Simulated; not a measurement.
# Pb4As2O6Cl4, a composed functional: a self-consistent calculation at fixed positions

Program: an electronic-structure code (development build), plane waves with its own PAW datasets. The cell is strained, with displaced atoms. It was generated, and needn't be a real material.

## Input

Lengths are in Å, energies in eV and positions fractional. Keys for the starting density, mixing and convergence are left out.

```yaml
crystal:
  lattice:
    - [6.534466, 0.116167, -0.004122]
    - [0.100128, 5.541602, 0.048547]
    - [-0.120059, 0.079622, 9.353658]
  atoms:
    - { symbol: Pb, position: [0.264651, 0.244155, 0.44845] }
    - { symbol: Pb, position: [0.731384, 0.736183, 0.553809] }
    - { symbol: Pb, position: [0.542205, 0.228955, 0.83686] }
    - { symbol: Pb, position: [0.457985, 0.753288, 0.158924] }
    - { symbol: As, position: [0.774628, 0.229178, 0.31055] }
    - { symbol: As, position: [0.222077, 0.745096, 0.678436] }
    - { symbol: O, position: [0.734136, 0.263206, 0.11993] }
    - { symbol: O, position: [0.259659, 0.746065, 0.876137] }
    - { symbol: O, position: [0.601419, 0.023432, 0.337194] }
    - { symbol: O, position: [0.427044, 0.482919, 0.641877] }
    - { symbol: O, position: [0.390044, 0.958908, 0.646951] }
    - { symbol: O, position: [0.591463, 0.461, 0.342846] }
    - { symbol: Cl, position: [0.238023, 0.265758, 0.108929] }
    - { symbol: Cl, position: [0.775379, 0.746376, 0.900823] }
    - { symbol: Cl, position: [0.90736, 0.234518, 0.669093] }
    - { symbol: Cl, position: [0.116237, 0.785178, 0.34647] }
kpoints:
  mp_grid: { grid: [3, 3, 2], shift: [0.5, 0.5, 0.5] }
magnetization:
  spin_polarized: false
scf:
  occupations: { method: fermi_dirac }
  lower_state_search: "off"
hamiltonian:
  pseudopotentials: { kind: paw }
  xc: { exchange: r2scan, correlation: pbe }
basis:
  ecutwfc: 500
```

## Result

- Free energy: -65151.3825 eV per cell, -4071.9614 eV per atom (its zero depends on the PAW datasets)
- Energy extrapolated to zero smearing: -65151.2224 eV per cell
- Valence electrons: 150
- k-points at the start of the run: 9
- Spin: not polarised

Electrons near each atom are the smooth valence density's integral over a sphere (radii in Å: Pb 1.40, As 1.40, O 0.95, Cl 1.28). The spheres may overlap, only waves up to 11 Å⁻¹ are summed, and the values aren't ionic charges.

| Atom | Electrons |
|---|---|
| Pb 1 | 11.73 |
| Pb 2 | 11.69 |
| Pb 3 | 11.70 |
| Pb 4 | 11.69 |
| As 5 | 15.64 |
| As 6 | 15.02 |
| O 7 | 5.56 |
| O 8 | 5.51 |
| O 9 | 5.84 |
| O 10 | 5.64 |
| O 11 | 5.83 |
| O 12 | 5.74 |
| Cl 13 | 6.15 |
| Cl 14 | 6.14 |
| Cl 15 | 6.22 |
| Cl 16 | 6.24 |

Long-wave Fourier components of the smooth valence density, as its integral over the cell times exp(-iG·r), in electrons:

| h k l | d, Å | Re | Im |
|---|---|---|---|
| 0 0 1 | 9.352 | -23.4 | -0.58 |
| 1 0 0 | 6.531 | -29.4 | -0.45 |
| 0 1 0 | 5.538 | 2.83 | -1.29 |
| 1 0 -1 | 5.390 | -20.4 | 0.57 |
| 1 0 1 | 5.320 | 11.7 | 3.42 |
| 0 1 1 | 4.803 | -19.8 | -1.53 |
| 0 1 -1 | 4.729 | 18.6 | 1.48 |
| 0 0 2 | 4.676 | -17.7 | -1.98 |
| 1 1 0 | 4.301 | 18.0 | 1.17 |
| 1 -1 0 | 4.151 | -16.1 | -1.20 |
| 1 1 1 | 3.914 | -4.16 | -0.77 |
| 1 1 -1 | 3.901 | 13.4 | 2.43 |
| 1 0 -2 | 3.827 | 20.1 | -3.21 |
| 1 -1 -1 | 3.825 | -19.9 | 1.81 |

This state isn't known to be the ground state.
